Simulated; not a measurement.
# GaHGeCaLaB6, r2SCAN: a self-consistent calculation at fixed positions

Program: an electronic-structure code (development build), plane waves with its own PAW datasets. The cell is a stack of two films. It was generated, and needn't be a real material.

## Input

Lengths are in Å, energies in eV and positions fractional. Keys for the starting density, mixing and convergence are left out.

```yaml
crystal:
  lattice:
    - [4.256228, -0.058443, -0.004825]
    - [-0.063006, 4.578991, 0.014162]
    - [-0.00953, 0.025945, 8.377827]
  atoms:
    - { symbol: Ga, position: [0.903308, 0.744063, 0.081372] }
    - { symbol: H, position: [0.902272, 0.100302, 0.078012] }
    - { symbol: Ge, position: [0.90813, 0.593271, 0.397563] }
    - { symbol: Ca, position: [0.408295, 0.1679, 0.236331] }
    - { symbol: La, position: [0.548025, 0.015226, 0.837039] }
    - { symbol: B, position: [0.756033, 0.494506, 0.598245] }
    - { symbol: B, position: [0.043453, 0.203642, 0.59481] }
    - { symbol: B, position: [0.347703, 0.506751, 0.59511] }
    - { symbol: B, position: [0.048766, 0.80588, 0.602018] }
    - { symbol: B, position: [0.054653, 0.500637, 0.922963] }
    - { symbol: B, position: [0.052474, 0.505114, 0.73634] }
kpoints:
  mp_grid: { grid: [4, 4, 2], shift: [0.0, 0.5, 0.0] }
magnetization:
  spin_polarized: false
scf:
  occupations: { method: gaussian, width: 0.1037 }
  lower_state_search: "off"
hamiltonian:
  pseudopotentials: { kind: paw }
  xc: r2scan
basis:
  ecutwfc: 500
```

## Result

- Free energy: -17133.8132 eV per cell, -1557.6194 eV per atom (its zero depends on the PAW datasets)
- Energy extrapolated to zero smearing: -17133.8059 eV per cell
- Valence electrons: 67
- k-points at the start of the run: 16
- Spin: not polarised

Electrons near each atom are the smooth valence density's integral over a sphere (radii in Å: Ga 1.40, H 0.66, Ge 1.40, Ca 1.40, La 1.40, B 1.15). The spheres may overlap, only waves up to 11 Å⁻¹ are summed, and the values aren't ionic charges.

| Atom | Electrons |
|---|---|
| Ga 1 | 12.52 |
| H 2 | 0.66 |
| Ge 3 | 13.38 |
| Ca 4 | 8.36 |
| La 5 | 8.16 |
| B 6 | 3.55 |
| B 7 | 2.98 |
| B 8 | 3.10 |
| B 9 | 3.16 |
| B 10 | 3.05 |
| B 11 | 3.67 |

Long-wave Fourier components of the smooth valence density, as its integral over the cell times exp(-iG·r), in electrons:

| h k l | d, Å | Re | Im |
|---|---|---|---|
| 0 0 1 | 8.378 | -0.04 | -5.00 |
| 0 1 0 | 4.578 | -6.65 | 9.95 |
| 1 0 0 | 4.255 | 13.8 | 8.61 |
| 0 0 2 | 4.189 | 1.46 | -0.87 |
| 0 1 1 | 4.027 | 14.6 | 5.80 |
| 0 1 -1 | 4.007 | 8.55 | 0.33 |
| 1 0 -1 | 3.797 | -6.17 | 6.15 |
| 1 0 1 | 3.791 | -0.37 | -3.47 |
| 1 -1 0 | 3.160 | -3.81 | -20.8 |
| 0 1 2 | 3.100 | -5.08 | 7.00 |
| 0 1 -2 | 3.081 | -8.78 | 15.1 |
| 1 1 0 | 3.075 | -24.4 | 12.0 |
| 1 0 -2 | 2.988 | 14.7 | 9.15 |
| 1 0 2 | 2.982 | 10.8 | 4.42 |

This state isn't known to be the ground state.
